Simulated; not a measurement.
# Ru2F6, a composed functional: a self-consistent calculation at fixed positions

Program: an electronic-structure code (development build), plane waves with its own PAW datasets. The cell matches entry 2310598 of the Crystallography Open Database, at 1.037 times its volume per atom.

## Input

Lengths are in Å, energies in eV and positions fractional. Keys for the starting density, mixing and convergence are left out.

```yaml
crystal:
  lattice:
    - [5.47408816, 0.0, 0.0]
    - [3.16557773, 4.46595709, 0.0]
    - [3.16557773, 1.6363252, 4.15537749]
  atoms:
    - { symbol: Ru, position: [0.0, 0.0, 0.0] }
    - { symbol: Ru, position: [0.5, 0.5, 0.5] }
    - { symbol: F, position: [0.9, 0.6, 0.25] }
    - { symbol: F, position: [0.25, 0.9, 0.6] }
    - { symbol: F, position: [0.6, 0.25, 0.9] }
    - { symbol: F, position: [0.1, 0.4, 0.75] }
    - { symbol: F, position: [0.75, 0.1, 0.4] }
    - { symbol: F, position: [0.4, 0.75, 0.1] }
kpoints:
  mp_grid: { grid: [4, 4, 4], shift: [0.0, 0.0, 0.0] }
magnetization:
  spin_polarized: false
scf:
  occupations: { method: fermi_dirac }
  lower_state_search: "off"
hamiltonian:
  pseudopotentials: { kind: paw }
  xc: { exchange: pbe, correlation: lyp }
basis:
  ecutwfc: 420
```

## Result

- Free energy: -16605.2796 eV per cell, -2075.6600 eV per atom (its zero depends on the PAW datasets)
- Energy extrapolated to zero smearing: -16605.1414 eV per cell
- Valence electrons: 74
- k-points at the start of the run: 13
- Spin: not polarised

Electrons near each atom are the smooth valence density's integral over a sphere (radii in Å: Ru 1.40, F 0.96). The spheres may overlap, only waves up to 11 Å⁻¹ are summed, and the values aren't ionic charges.

| Atom | Electrons |
|---|---|
| Ru 1 | 15.29 |
| Ru 2 | 15.29 |
| F 3 | 6.71 |
| F 4 | 6.71 |
| F 5 | 6.71 |
| F 6 | 6.71 |
| F 7 | 6.71 |
| F 8 | 6.71 |

Long-wave Fourier components of the smooth valence density, as its integral over the cell times exp(-iG·r), in electrons:

| h k l | d, Å | Re | Im |
|---|---|---|---|
| 0 1 1 | 3.691 | 24.0 | 0.00 |
| 1 0 1 | 3.691 | 24.0 | 0.00 |
| 1 1 0 | 3.691 | 24.0 | 0.00 |
| 1 2 1 | 2.719 | 15.6 | 0.00 |
| 1 1 2 | 2.719 | 15.6 | 0.00 |
| 2 1 1 | 2.719 | 15.6 | 0.00 |
| 0 1 -1 | 2.514 | 1.55 | 0.00 |
| 1 0 -1 | 2.514 | 1.55 | 0.00 |
| 1 -1 0 | 2.514 | 1.55 | 0.00 |
| 2 2 2 | 2.321 | -12.8 | 0.00 |
| 1 2 0 | 2.210 | 22.4 | 0.00 |
| 0 1 2 | 2.210 | 22.4 | 0.00 |
| 0 2 1 | 2.210 | -22.4 | 0.00 |
| 2 1 0 | 2.210 | -22.4 | 0.00 |

This state isn't known to be the ground state.
